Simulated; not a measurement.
# Ru2Al2, a composed functional: a self-consistent calculation at fixed positions

Program: an electronic-structure code (development build), plane waves with its own PAW datasets. The cell is strained, with displaced atoms. It was generated, and needn't be a real material.

## Input

Lengths are in Å, energies in eV and positions fractional. Keys for the starting density, mixing and convergence are left out.

```yaml
crystal:
  lattice:
    - [2.975576, 0.031917, -3.015604]
    - [-0.015008, 2.979962, -0.046925]
    - [2.950762, -0.061933, 2.99079]
  atoms:
    - { symbol: Ru, position: [0.994288, 0.46388, 0.52054] }
    - { symbol: Ru, position: [0.520755, 0.494663, 0.978016] }
    - { symbol: Al, position: [0.987056, 0.015829, 0.02112] }
    - { symbol: Al, position: [0.482215, 0.974974, 0.497658] }
kpoints:
  mp_grid: { grid: [4, 6, 4], shift: [0.0, 0.0, 0.0] }
magnetization:
  spin_polarized: false
scf:
  occupations: { method: tetrahedron }
  lower_state_search: "off"
hamiltonian:
  pseudopotentials: { kind: paw }
  xc: { exchange: { b88: 0.16, slater: 0.84 }, correlation: lda }
basis:
  ecutwfc: 420
```

## Result

- Free energy: -12616.9237 eV per cell, -3154.2309 eV per atom (its zero depends on the PAW datasets)
- Valence electrons: 38
- k-points at the start of the run: 52
- Spin: not polarised

Electrons near each atom are the smooth valence density's integral over a sphere (radii in Å: Ru 1.40, Al 1.40). The spheres may overlap, only waves up to 11 Å⁻¹ are summed, and the values aren't ionic charges.

| Atom | Electrons |
|---|---|
| Ru 1 | 15.47 |
| Ru 2 | 15.47 |
| Al 3 | 2.75 |
| Al 4 | 2.71 |

Long-wave Fourier components of the smooth valence density, as its integral over the cell times exp(-iG·r), in electrons:

| h k l | d, Å | Re | Im |
|---|---|---|---|
| 1 0 0 | 4.236 | 0.10 | 2.02 |
| 0 0 1 | 4.200 | -0.03 | 3.08 |
| 1 0 -1 | 3.002 | -17.9 | 1.22 |
| 0 1 0 | 2.979 | -18.0 | -2.49 |
| 1 0 1 | 2.963 | -18.1 | 0.88 |
| 0 1 -1 | 2.464 | -0.45 | 3.52 |
| 1 1 0 | 2.454 | 0.24 | -2.85 |
| 1 -1 0 | 2.420 | 0.03 | 0.26 |
| 0 1 1 | 2.397 | 0.07 | -0.60 |
| 1 1 -1 | 2.148 | 12.1 | 0.95 |
| 2 0 0 | 2.118 | 12.3 | -1.19 |
| 1 -1 1 | 2.112 | 12.1 | -2.13 |
| 0 0 2 | 2.100 | 11.8 | 0.12 |
| 1 1 1 | 2.090 | 12.1 | 1.07 |

This state isn't known to be the ground state.
